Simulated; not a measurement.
# P2F2Zn2Sb2, r2SCAN: a self-consistent calculation at fixed positions

Program: an electronic-structure code (development build), plane waves with its own PAW datasets. The cell is a known structure type with other elements put in, at an estimated volume. It was generated, and needn't be a real material.

## Input

Lengths are in Å, energies in eV and positions fractional. Keys for the starting density, mixing and convergence are left out.

```yaml
crystal:
  lattice:
    - [4.040191, 0.0, 0.0]
    - [0.0, 4.040191, 0.0]
    - [0.0, 0.0, 8.901655]
  atoms:
    - { symbol: P, position: [0.75, 0.75, 0.35079] }
    - { symbol: P, position: [0.25, 0.25, 0.64921] }
    - { symbol: F, position: [0.25, 0.75, 0.5] }
    - { symbol: F, position: [0.75, 0.25, 0.5] }
    - { symbol: Zn, position: [0.25, 0.75, 0.0] }
    - { symbol: Zn, position: [0.75, 0.25, 0.0] }
    - { symbol: Sb, position: [0.25, 0.25, 0.16604] }
    - { symbol: Sb, position: [0.75, 0.75, 0.83396] }
kpoints:
  mp_grid: { grid: [5, 5, 2], shift: [0.0, 0.0, 0.0] }
magnetization:
  spin_polarized: false
scf:
  occupations: { method: gaussian, width: 0.0576 }
  lower_state_search: "off"
hamiltonian:
  pseudopotentials: { kind: paw }
  xc: r2scan
basis:
  ecutwfc: 500
```

## Result

- Free energy: -22779.1692 eV per cell, -2847.3962 eV per atom (its zero depends on the PAW datasets)
- Energy extrapolated to zero smearing: -22779.1646 eV per cell
- Valence electrons: 78
- k-points at the start of the run: 12
- Spin: not polarised

Electrons near each atom are the smooth valence density's integral over a sphere (radii in Å: P 1.39, F 0.96, Zn 1.40, Sb 1.40). The spheres may overlap, only waves up to 11 Å⁻¹ are summed, and the values aren't ionic charges.

| Atom | Electrons |
|---|---|
| P 1 | 3.70 |
| P 2 | 3.70 |
| F 3 | 6.61 |
| F 4 | 6.61 |
| Zn 5 | 11.62 |
| Zn 6 | 11.62 |
| Sb 7 | 13.31 |
| Sb 8 | 13.31 |

Long-wave Fourier components of the smooth valence density, as its integral over the cell times exp(-iG·r), in electrons:

| h k l | d, Å | Re | Im |
|---|---|---|---|
| 0 0 1 | 8.902 | 18.0 | 0.00 |
| 0 0 2 | 4.451 | 19.4 | 0.00 |
| 0 1 1 | 3.679 | -14.0 | 0.00 |
| 0 1 -1 | 3.679 | 14.0 | 0.00 |
| 1 0 1 | 3.679 | -14.0 | 0.00 |
| 1 0 -1 | 3.679 | 14.0 | 0.00 |
| 0 1 2 | 2.991 | -18.4 | 0.00 |
| 0 1 -2 | 2.991 | 18.4 | 0.00 |
| 1 0 2 | 2.991 | -18.4 | 0.00 |
| 1 0 -2 | 2.991 | 18.4 | 0.00 |
| 0 0 3 | 2.967 | -8.72 | 0.00 |
| 1 1 0 | 2.857 | 7.20 | 0.00 |
| 1 -1 0 | 2.857 | -7.20 | 0.00 |
| 1 1 1 | 2.720 | -1.20 | 0.00 |

This state isn't known to be the ground state.
